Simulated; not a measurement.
# PLiS4Br, HSE06: a self-consistent calculation at fixed positions

Program: an electronic-structure code (development build), plane waves with its own PAW datasets. The cell is a known structure type with other elements put in, then strained and with its atoms displaced. It was generated, and needn't be a real material.

## Input

Lengths are in Å, energies in eV and positions fractional. Keys for the starting density, mixing and convergence are left out.

```yaml
crystal:
  lattice:
    - [-0.030966, 6.234285, -0.074974]
    - [6.066962, -0.030966, 0.150831]
    - [2.90084, 3.159896, -4.626777]
  atoms:
    - { symbol: P, position: [0.70244, 0.210525, 0.528651] }
    - { symbol: Li, position: [0.495593, 0.480037, 0.01997] }
    - { symbol: S, position: [0.362077, 0.896914, 0.749448] }
    - { symbol: S, position: [0.072552, 0.108896, 0.284738] }
    - { symbol: S, position: [0.890186, 0.311952, 0.738529] }
    - { symbol: S, position: [0.636925, 0.550821, 0.274225] }
    - { symbol: Br, position: [0.99806, 0.010088, 0.007421] }
kpoints:
  mp_grid: { grid: [2, 2, 2], shift: [0, 0, 0] }
magnetization:
  spin_polarized: false
scf:
  occupations: { method: fermi_dirac, width: 0.0405 }
hamiltonian:
  pseudopotentials: { kind: paw }
  xc: hse06
basis:
  ecutwfc: 420
```

## Result

The hybrid ran on the mesh above. Its free energy and density were then corrected to a 4×4×4 mesh, by adding the change that a PBE run showed between the two meshes.

- Free energy: -7353.2500 eV per cell, -1050.4643 eV per atom (its zero depends on the PAW datasets)
- Valence electrons: 39
- k-points at the start of the run: 8
- Spin: not polarised

Electrons near each atom are the smooth valence density's integral over a sphere (radii in Å: P 1.39, Li 1.40, S 1.32, Br 1.40). The spheres may overlap, only waves up to 11 Å⁻¹ are summed, and the values aren't ionic charges.

| Atom | Electrons |
|---|---|
| P 1 | 4.63 |
| Li 2 | 2.57 |
| S 3 | 5.35 |
| S 4 | 5.23 |
| S 5 | 5.22 |
| S 6 | 5.32 |
| Br 7 | 6.21 |

Long-wave Fourier components of the smooth valence density, as its integral over the cell times exp(-iG·r), in electrons:

| h k l | d, Å | Re | Im |
|---|---|---|---|
| 1 0 1 | 5.239 | 4.58 | -3.95 |
| 0 1 0 | 5.201 | 4.46 | -6.75 |
| 1 0 0 | 5.124 | 3.20 | 4.05 |
| 0 1 1 | 4.969 | 2.39 | 6.10 |
| 0 0 1 | 4.659 | 1.82 | 0.11 |
| 1 -1 0 | 4.365 | 3.59 | -0.18 |
| 1 1 1 | 4.325 | 3.70 | -2.02 |
| 1 -1 1 | 3.273 | 4.26 | -11.4 |
| 1 1 0 | 3.200 | 9.37 | -9.73 |
| 1 1 2 | 3.141 | 5.25 | 10.5 |
| 2 0 1 | 3.116 | -4.38 | 0.03 |
| 1 -1 -1 | 3.105 | 7.08 | 10.8 |
| 0 2 1 | 3.030 | -2.52 | -3.01 |
| 0 1 -1 | 2.822 | -0.04 | -0.60 |

This state isn't known to be the ground state.
